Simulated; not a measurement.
# H8N4La4, PBE: a self-consistent calculation at fixed positions

Program: an electronic-structure code (development build), plane waves with its own PAW datasets. The cell is a known structure type with other elements put in, then strained and with its atoms displaced. It was generated, and needn't be a real material.

## Input

Lengths are in Å, energies in eV and positions fractional. Keys for the starting density, mixing and convergence are left out.

```yaml
crystal:
  lattice:
    - [-4.757118, 0.010612, 4.275137]
    - [4.75758, -0.018475, 4.27565]
    - [-0.016762, 5.548286, 4.270294]
  atoms:
    - { symbol: H, position: [0.340382, 0.424655, 0.880734] }
    - { symbol: H, position: [0.301441, 0.19609, 0.132859] }
    - { symbol: H, position: [0.599488, 0.669253, 0.099352] }
    - { symbol: H, position: [0.78128, 0.709749, 0.875267] }
    - { symbol: H, position: [0.412789, 0.829002, 0.612892] }
    - { symbol: H, position: [0.44787, 0.036375, 0.387401] }
    - { symbol: H, position: [0.165225, 0.597708, 0.377787] }
    - { symbol: H, position: [0.967743, 0.552426, 0.601625] }
    - { symbol: "N", position: [0.241692, 0.213696, 0.010224] }
    - { symbol: "N", position: [0.758229, 0.762808, 0.007869] }
    - { symbol: "N", position: [0.515668, 0.012245, 0.497287] }
    - { symbol: "N", position: [0.984485, 0.483595, 0.505037] }
    - { symbol: La, position: [0.855877, 0.850862, 0.288786] }
    - { symbol: La, position: [0.140609, 0.143516, 0.711036] }
    - { symbol: La, position: [0.895148, 0.39727, 0.210313] }
    - { symbol: La, position: [0.59952, 0.095932, 0.787816] }
kpoints:
  mp_grid: { grid: [3, 3, 3], shift: [0.0, 0.5, 0.0] }
magnetization:
  spin_polarized: false
scf:
  occupations: { method: fermi_dirac }
  lower_state_search: "off"
hamiltonian:
  pseudopotentials: { kind: paw }
  xc: pbe
basis:
  ecutwfc: 420
```

## Result

- Free energy: -26665.6308 eV per cell, -1666.6019 eV per atom (its zero depends on the PAW datasets)
- Energy extrapolated to zero smearing: -26665.4554 eV per cell
- Valence electrons: 72
- k-points at the start of the run: 14
- Spin: not polarised

Electrons near each atom are the smooth valence density's integral over a sphere (radii in Å: H 0.66, N 1.02, La 1.40). The spheres may overlap, only waves up to 11 Å⁻¹ are summed, and the values aren't ionic charges.

| Atom | Electrons |
|---|---|
| H 1 | 0.72 |
| H 2 | 0.91 |
| H 3 | 1.21 |
| H 4 | 0.87 |
| H 5 | 0.91 |
| H 6 | 1.01 |
| H 7 | 0.90 |
| H 8 | 1.17 |
| N 9 | 5.13 |
| N 10 | 5.39 |
| N 11 | 5.31 |
| N 12 | 5.38 |
| La 13 | 8.37 |
| La 14 | 8.35 |
| La 15 | 8.35 |
| La 16 | 8.37 |

Long-wave Fourier components of the smooth valence density, as its integral over the cell times exp(-iG·r), in electrons:

| h k l | d, Å | Re | Im |
|---|---|---|---|
| 0 0 1 | 5.552 | -0.12 | -0.42 |
| 0 1 0 | 5.532 | 9.92 | -8.19 |
| 1 0 1 | 5.525 | 8.65 | -9.22 |
| 1 0 0 | 5.512 | 8.80 | 9.10 |
| 0 1 1 | 5.506 | 9.47 | 9.58 |
| 1 -1 0 | 4.757 | -0.09 | -0.73 |
| 1 1 1 | 4.275 | 0.12 | -0.19 |
| 1 -1 1 | 3.623 | 13.1 | -0.95 |
| 1 -1 -1 | 3.602 | 14.5 | -0.16 |
| 1 1 0 | 3.390 | -22.2 | -0.83 |
| 1 1 2 | 3.384 | -21.2 | 0.08 |
| 0 1 -1 | 3.207 | -6.76 | -7.21 |
| 1 0 2 | 3.203 | -7.67 | -7.67 |
| 1 0 -1 | 3.195 | -7.71 | 7.45 |

This state isn't known to be the ground state.
